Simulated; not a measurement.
# O8Ni2Mn4, PBE: a self-consistent calculation at fixed positions

Program: an electronic-structure code (development build), plane waves with its own PAW datasets. The cell matches entry 1530384 of the Crystallography Open Database, at 1.015 times its volume per atom.

## Input

Lengths are in Å, energies in eV and positions fractional. Keys for the starting density, mixing and convergence are left out.

```yaml
crystal:
  lattice:
    - [0.0, 4.245715, 4.245715]
    - [4.245715, 0.0, 4.245715]
    - [4.245715, 4.245715, 0.0]
  atoms:
    - { symbol: O, position: [0.385, 0.385, 0.385] }
    - { symbol: O, position: [0.405, 0.865, 0.865] }
    - { symbol: O, position: [0.385, 0.385, 0.845] }
    - { symbol: O, position: [0.865, 0.405, 0.865] }
    - { symbol: O, position: [0.845, 0.385, 0.385] }
    - { symbol: O, position: [0.865, 0.865, 0.865] }
    - { symbol: O, position: [0.385, 0.845, 0.385] }
    - { symbol: O, position: [0.865, 0.865, 0.405] }
    - { symbol: Ni, position: [0.0, 0.0, 0.0] }
    - { symbol: Ni, position: [0.25, 0.25, 0.25] }
    - { symbol: Mn, position: [0.625, 0.625, 0.625] }
    - { symbol: Mn, position: [0.125, 0.625, 0.625] }
    - { symbol: Mn, position: [0.625, 0.625, 0.125] }
    - { symbol: Mn, position: [0.625, 0.125, 0.625] }
kpoints:
  mp_grid: { grid: [4, 4, 4], shift: [0.0, 0.0, 0.0] }
magnetization:
  spin_polarized: false
scf:
  occupations: { method: fermi_dirac }
  lower_state_search: "off"
hamiltonian:
  pseudopotentials: { kind: paw }
  xc: pbe
basis:
  ecutwfc: 420
```

## Result

- Free energy: -31809.0383 eV per cell, -2272.0742 eV per atom (its zero depends on the PAW datasets)
- Energy extrapolated to zero smearing: -31808.5791 eV per cell
- Valence electrons: 144
- k-points at the start of the run: 8
- Spin: not polarised

Electrons near each atom are the smooth valence density's integral over a sphere (radii in Å: O 0.95, Ni 1.38, Mn 1.40). The spheres may overlap, only waves up to 11 Å⁻¹ are summed, and the values aren't ionic charges.

| Atom | Electrons |
|---|---|
| O 1 | 5.62 |
| O 2 | 5.62 |
| O 3 | 5.62 |
| O 4 | 5.62 |
| O 5 | 5.62 |
| O 6 | 5.62 |
| O 7 | 5.62 |
| O 8 | 5.62 |
| Ni 9 | 17.69 |
| Ni 10 | 17.69 |
| Mn 11 | 14.86 |
| Mn 12 | 14.86 |
| Mn 13 | 14.86 |
| Mn 14 | 14.86 |

Long-wave Fourier components of the smooth valence density, as its integral over the cell times exp(-iG·r), in electrons:

| h k l | d, Å | Re | Im |
|---|---|---|---|
| 0 0 1 | 4.902 | -4.94 | 4.94 |
| 0 1 0 | 4.902 | -4.94 | 4.94 |
| 1 0 0 | 4.902 | -4.94 | 4.94 |
| 1 1 1 | 4.902 | -4.94 | -4.94 |
| 0 1 -1 | 3.002 | 27.6 | 0.00 |
| 1 0 -1 | 3.002 | 27.6 | 0.00 |
| 1 1 2 | 3.002 | 27.6 | 0.00 |
| 1 2 1 | 3.002 | 27.6 | 0.00 |
| 1 -1 0 | 3.002 | 27.6 | 0.00 |
| 2 1 1 | 3.002 | 27.6 | 0.00 |
| 0 1 2 | 2.560 | 24.9 | 24.9 |
| 0 2 1 | 2.560 | 24.9 | 24.9 |
| 1 0 2 | 2.560 | 24.9 | 24.9 |
| 1 1 -1 | 2.560 | 24.9 | -24.9 |

This state isn't known to be the ground state.
